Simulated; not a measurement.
# F6MnRb2Na, a composed functional: a self-consistent calculation at fixed positions

Program: an electronic-structure code (development build), plane waves with its own PAW datasets. The cell matches entry 1532271 of the Crystallography Open Database, at 0.989 times its volume per atom.

## Input

Lengths are in Å, energies in eV and positions fractional. Keys for the starting density, mixing and convergence are left out.

```yaml
crystal:
  lattice:
    - [0.0, 5.893475, 0.0]
    - [5.893475, 0.0, 0.0]
    - [2.946738, 2.946738, -4.314243]
  atoms:
    - { symbol: F, position: [0.231, 0.231, 0.538] }
    - { symbol: F, position: [0.769, 0.769, 0.462] }
    - { symbol: Mn, position: [0.0, 0.0, 0.0] }
    - { symbol: Rb, position: [0.75, 0.25, 0.5] }
    - { symbol: Rb, position: [0.25, 0.75, 0.5] }
    - { symbol: F, position: [0.221, 0.221, 0.0] }
    - { symbol: F, position: [0.221, 0.779, 0.0] }
    - { symbol: F, position: [0.779, 0.779, 0.0] }
    - { symbol: F, position: [0.779, 0.221, 0.0] }
    - { symbol: Na, position: [0.5, 0.5, 0.0] }
kpoints:
  mp_grid: { grid: [4, 4, 4], shift: [0.0, 0.0, 0.5] }
magnetization:
  spin_polarized: false
scf:
  occupations: { method: fermi_dirac }
  lower_state_search: "off"
hamiltonian:
  pseudopotentials: { kind: paw }
  xc: { exchange: { rpbe: 0.36, rpw86: 0.64 }, correlation: lyp }
basis:
  ecutwfc: 420
```

## Result

- Free energy: -16893.3889 eV per cell, -1689.3389 eV per atom (its zero depends on the PAW datasets)
- Energy extrapolated to zero smearing: -16893.2035 eV per cell
- Valence electrons: 84
- k-points at the start of the run: 11
- Spin: not polarised

Electrons near each atom are the smooth valence density's integral over a sphere (radii in Å: F 0.96, Mn 1.40, Rb 1.40, Na 1.40). The spheres may overlap, only waves up to 11 Å⁻¹ are summed, and the values aren't ionic charges.

| Atom | Electrons |
|---|---|
| F 1 | 6.70 |
| F 2 | 6.70 |
| Mn 3 | 15.77 |
| Rb 4 | 7.46 |
| Rb 5 | 7.46 |
| F 6 | 6.74 |
| F 7 | 6.74 |
| F 8 | 6.74 |
| F 9 | 6.74 |
| Na 10 | 8.38 |

Long-wave Fourier components of the smooth valence density, as the integral over the cell of the density times exp(-iG·r), in electrons:

| h k l | d, Å | Re | Im |
|---|---|---|---|
| 0 1 0 | 4.867 | 11.0 | 0.00 |
| 1 0 0 | 4.867 | 11.0 | 0.00 |
| 0 1 1 | 4.867 | 11.0 | 0.00 |
| 1 0 1 | 4.867 | 11.0 | 0.00 |
| 0 0 1 | 4.314 | 20.6 | 0.00 |
| 1 -1 0 | 4.167 | 21.1 | 0.00 |
| 1 1 1 | 4.167 | 21.1 | 0.00 |
| 1 -1 1 | 2.997 | 15.2 | 0.00 |
| 1 -1 -1 | 2.997 | 15.2 | 0.00 |
| 1 1 0 | 2.997 | 15.2 | 0.00 |
| 1 1 2 | 2.997 | 15.2 | 0.00 |
| 0 2 1 | 2.947 | 15.4 | 0.00 |
| 2 0 1 | 2.947 | 15.4 | 0.00 |
| 0 1 2 | 2.585 | 3.20 | 0.00 |

This state isn't known to be the ground state. Spin polarisation was switched off, and a magnetic state may lie much lower.
